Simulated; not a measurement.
# KNdS2, PBE: a self-consistent calculation at fixed positions

Program: an electronic-structure code (development build), plane waves with its own PAW datasets. The cell is a known structure type with other elements put in, at an estimated volume. It was generated, and needn't be a real material.

## Input

Lengths are in Å, energies in eV and positions fractional. Keys for the starting density, mixing and convergence are left out.

```yaml
crystal:
  lattice:
    - [2.03930082, 3.53216909, 0.0]
    - [-2.03930082, 3.53216909, 0.0]
    - [0.0, -2.35477973, 7.46801335]
  atoms:
    - { symbol: K, position: [0.0, 0.0, 0.0] }
    - { symbol: Nd, position: [0.5, 0.5, 0.5], spin: 3, spin_axis: [1.0, 0.0, 0.0] }
    - { symbol: S, position: [0.23376, 0.23376, 0.70128] }
    - { symbol: S, position: [0.76624, 0.76624, 0.29872] }
kpoints:
  mp_grid: { grid: [5, 5, 3], shift: [0.5, 0.5, 0.0] }
magnetization:
  noncollinear: true
  spin_orbit: false
  spin_spiral: { q: [0.0, 0.0, 0.0] }
scf:
  occupations: { method: fermi_dirac, width: 0.0286 }
hamiltonian:
  pseudopotentials: { kind: paw }
  xc: pbe
basis:
  ecutwfc: 420
```

## Result

- Free energy: -10680.1833 eV per cell, -2670.0458 eV per atom (its zero depends on the PAW datasets)
- Energy extrapolated to zero smearing: -10680.1833 eV per cell
- Valence electrons: 35
- k-points at the start of the run: 24
- Spin: spinor wavefunctions

Electrons near each atom are the smooth valence density's integral over a sphere (radii in Å: K 1.40, Nd 1.40, S 1.32). The spheres may overlap, only waves up to 11 Å⁻¹ are summed, and the values aren't ionic charges. The spin moments are the program's own, under a smooth weight round each atom that overlaps its neighbours', so an atom can show some of a neighbour's spin and they needn't add up to the total. Each is in the spiral's frame at its atom.

| Atom | Electrons | Spin moment (x, y, z), μB |
|---|---|---|
| K 1 | 7.85 | 0.00, 0.00, 0.00 |
| Nd 2 | 11.53 | 2.85, 0.00, 0.00 |
| S 3 | 5.39 | -0.03, 0.00, 0.00 |
| S 4 | 5.39 | -0.03, 0.00, 0.00 |

Long-wave Fourier components of the smooth valence density, as its integral over the cell times exp(-iG·r), in electrons:

| h k l | d, Å | Re | Im |
|---|---|---|---|
| 0 0 1 | 7.468 | -7.37 | 0.00 |
| 0 0 2 | 3.734 | 8.18 | 0.00 |
| 1 1 -1 | 3.489 | -1.29 | 0.00 |
| 0 1 0 | 3.489 | -1.30 | 0.00 |
| 1 0 0 | 3.489 | -1.30 | 0.00 |
| 1 1 0 | 3.369 | 6.72 | 0.00 |
| 0 1 -1 | 3.369 | 6.72 | 0.00 |
| 1 0 -1 | 3.369 | 6.72 | 0.00 |
| 0 1 1 | 2.988 | 16.5 | 0.00 |
| 1 1 -2 | 2.988 | 16.5 | 0.00 |
| 1 0 1 | 2.988 | 16.5 | 0.00 |
| 1 1 1 | 2.774 | 1.03 | 0.00 |
| 0 1 -2 | 2.774 | 1.03 | 0.00 |
| 1 0 -2 | 2.774 | 1.03 | 0.00 |

A later search on this cell and these settings reached a state 7.9 meV per atom lower, so the state above isn't the ground state. An open f shell has many self-consistent states, and a run often ends in a higher one.
